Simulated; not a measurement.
# O8Th2Ge2, r2SCAN with spin-orbit coupling: a self-consistent calculation at fixed positions

Program: an electronic-structure code (development build), plane waves with its own PAW datasets. The cell is a known structure type with other elements put in, at an estimated volume. It was generated, and needn't be a real material.

## Input

Lengths are in Å, energies in eV and positions fractional. Keys for the starting density, mixing and convergence are left out.

```yaml
crystal:
  lattice:
    - [-3.613891, 3.613891, 3.189709]
    - [3.613891, -3.613891, 3.189709]
    - [3.613891, 3.613891, -3.189709]
  atoms:
    - { symbol: O, position: [0.526, 0.357, 0.169] }
    - { symbol: O, position: [0.107, 0.438, 0.331] }
    - { symbol: O, position: [0.188, 0.357, 0.831] }
    - { symbol: O, position: [0.107, 0.776, 0.669] }
    - { symbol: O, position: [0.224, 0.893, 0.331] }
    - { symbol: O, position: [0.643, 0.474, 0.831] }
    - { symbol: O, position: [0.562, 0.893, 0.669] }
    - { symbol: O, position: [0.643, 0.812, 0.169] }
    - { symbol: Th, position: [0.0, 0.0, 0.0] }
    - { symbol: Th, position: [0.75, 0.25, 0.5] }
    - { symbol: Ge, position: [0.5, 0.5, 0.0] }
    - { symbol: Ge, position: [0.25, 0.75, 0.5] }
kpoints:
  mp_grid: { grid: [4, 4, 4], shift: [0.5, 0.5, 0.5] }
magnetization:
  noncollinear: true
  spin_orbit: true
scf:
  occupations: { method: fermi_dirac }
hamiltonian:
  pseudopotentials: { kind: paw_fr }
  xc: r2scan
basis:
  ecutwfc: 500
```

## Result

- Free energy: -39579.5449 eV per cell, -3298.2954 eV per atom (its zero depends on the PAW datasets)
- Energy extrapolated to zero smearing: -39579.5449 eV per cell
- Valence electrons: 100
- k-points at the start of the run: 11
- Spin: spinor wavefunctions, with every site's spin moment under 0.01 μB

Electrons near each atom are the smooth valence density's integral over a sphere (radii in Å: O 0.95, Th 1.40, Ge 1.40). The spheres may overlap, only waves up to 11 Å⁻¹ are summed, and the values aren't ionic charges.

| Atom | Electrons |
|---|---|
| O 1 | 6.04 |
| O 2 | 6.04 |
| O 3 | 6.04 |
| O 4 | 6.04 |
| O 5 | 6.04 |
| O 6 | 6.04 |
| O 7 | 6.04 |
| O 8 | 6.04 |
| Th 9 | 8.31 |
| Th 10 | 8.31 |
| Ge 11 | 19.00 |
| Ge 12 | 19.00 |

Long-wave Fourier components of the smooth valence density, as its integral over the cell times exp(-iG·r), in electrons:

| h k l | d, Å | Re | Im |
|---|---|---|---|
| 1 0 -1 | 4.783 | -10.2 | 10.2 |
| 0 1 0 | 4.783 | -10.2 | 10.2 |
| 0 1 -1 | 4.783 | -10.2 | -10.2 |
| 1 0 0 | 4.783 | -10.2 | -10.2 |
| 1 -1 1 | 3.614 | 40.6 | 0.00 |
| 1 -1 -1 | 3.614 | 40.6 | 0.00 |
| 0 1 1 | 2.883 | -12.6 | -12.6 |
| 0 1 -2 | 2.883 | -12.6 | 12.6 |
| 1 0 1 | 2.883 | -12.6 | 12.6 |
| 1 0 -2 | 2.883 | -12.6 | -12.6 |
| 1 -2 0 | 2.883 | -12.6 | 12.6 |
| 1 -2 1 | 2.883 | -12.6 | -12.6 |
| 2 -1 0 | 2.883 | -12.6 | 12.6 |
| 2 -1 -1 | 2.883 | -12.6 | -12.6 |

This state isn't known to be the ground state.
